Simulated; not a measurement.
# Re2B4, a composed functional +U: a self-consistent calculation at fixed positions

Program: an electronic-structure code (development build), plane waves with its own PAW datasets. The cell matches entry 2310090 of the Crystallography Open Database, at 1.004 times its volume per atom.

## Input

Lengths are in Å, energies in eV and positions fractional. Keys for the starting density, mixing and convergence are left out.

```yaml
crystal:
  lattice:
    - [1.451712, 2.514435, 0.0]
    - [-1.451712, 2.514435, 0.0]
    - [0.0, 0.0, 7.486828]
  atoms:
    - { symbol: Re, position: [0.3333, 0.3334, 0.25] }
    - { symbol: Re, position: [0.6666, 0.6667, 0.75] }
    - { symbol: B, position: [0.3333, 0.3334, 0.548] }
    - { symbol: B, position: [0.6666, 0.6667, 0.048] }
    - { symbol: B, position: [0.3333, 0.3334, 0.952] }
    - { symbol: B, position: [0.6667, 0.6667, 0.452] }
kpoints:
  mp_grid: { grid: [7, 7, 3], shift: [0.0, 0.0, 0.5] }
magnetization:
  spin_polarized: false
scf:
  occupations: { method: fermi_dirac }
  lower_state_search: "off"
hamiltonian:
  pseudopotentials: { kind: paw }
  xc: { exchange: rpbe, correlation: pbe }
  hubbard:
    projectors: all-electron-ortho-atomic
    sites: [{ species: Re, l: d, u_eff: 1.9 }]
basis:
  ecutwfc: 420
```

## Result

- Free energy: -22388.0048 eV per cell, -3731.3341 eV per atom (its zero depends on the PAW datasets)
- Energy extrapolated to zero smearing: -22387.9841 eV per cell
- Valence electrons: 42
- k-points at the start of the run: 74
- Spin: not polarised

Electrons near each atom are the smooth valence density's integral over a sphere (radii in Å: Re 1.40, B 1.15). The spheres may overlap, only waves up to 11 Å⁻¹ are summed, and the values aren't ionic charges.

| Atom | Electrons |
|---|---|
| Re 1 | 14.19 |
| Re 2 | 14.19 |
| B 3 | 3.44 |
| B 4 | 3.44 |
| B 5 | 3.44 |
| B 6 | 3.44 |

Eigenvalues of the Hubbard occupation matrices (for one spin):

- Re 1 5d: 0.53 0.58 0.58 0.61 0.61
- Re 2 5d: 0.53 0.58 0.58 0.61 0.61

Long-wave Fourier components of the smooth valence density, as its integral over the cell times exp(-iG·r), in electrons:

| h k l | d, Å | Re | Im |
|---|---|---|---|
| 0 0 2 | 3.743 | -14.0 | 0.00 |
| 0 1 0 | 2.514 | -8.65 | 0.00 |
| 1 0 0 | 2.514 | -8.65 | 0.00 |
| 1 1 0 | 2.514 | -8.64 | 0.00 |
| 0 1 1 | 2.384 | -9.68 | 0.00 |
| 0 1 -1 | 2.384 | 9.68 | 0.00 |
| 1 0 1 | 2.384 | -9.68 | 0.00 |
| 1 0 -1 | 2.384 | 9.68 | 0.00 |
| 1 1 1 | 2.384 | 9.68 | 0.00 |
| 1 1 -1 | 2.384 | -9.68 | 0.00 |
| 0 1 2 | 2.087 | 3.88 | 0.00 |
| 0 1 -2 | 2.087 | 3.88 | 0.00 |
| 1 0 2 | 2.087 | 3.88 | 0.00 |
| 1 0 -2 | 2.087 | 3.88 | 0.00 |

This state isn't known to be the ground state.
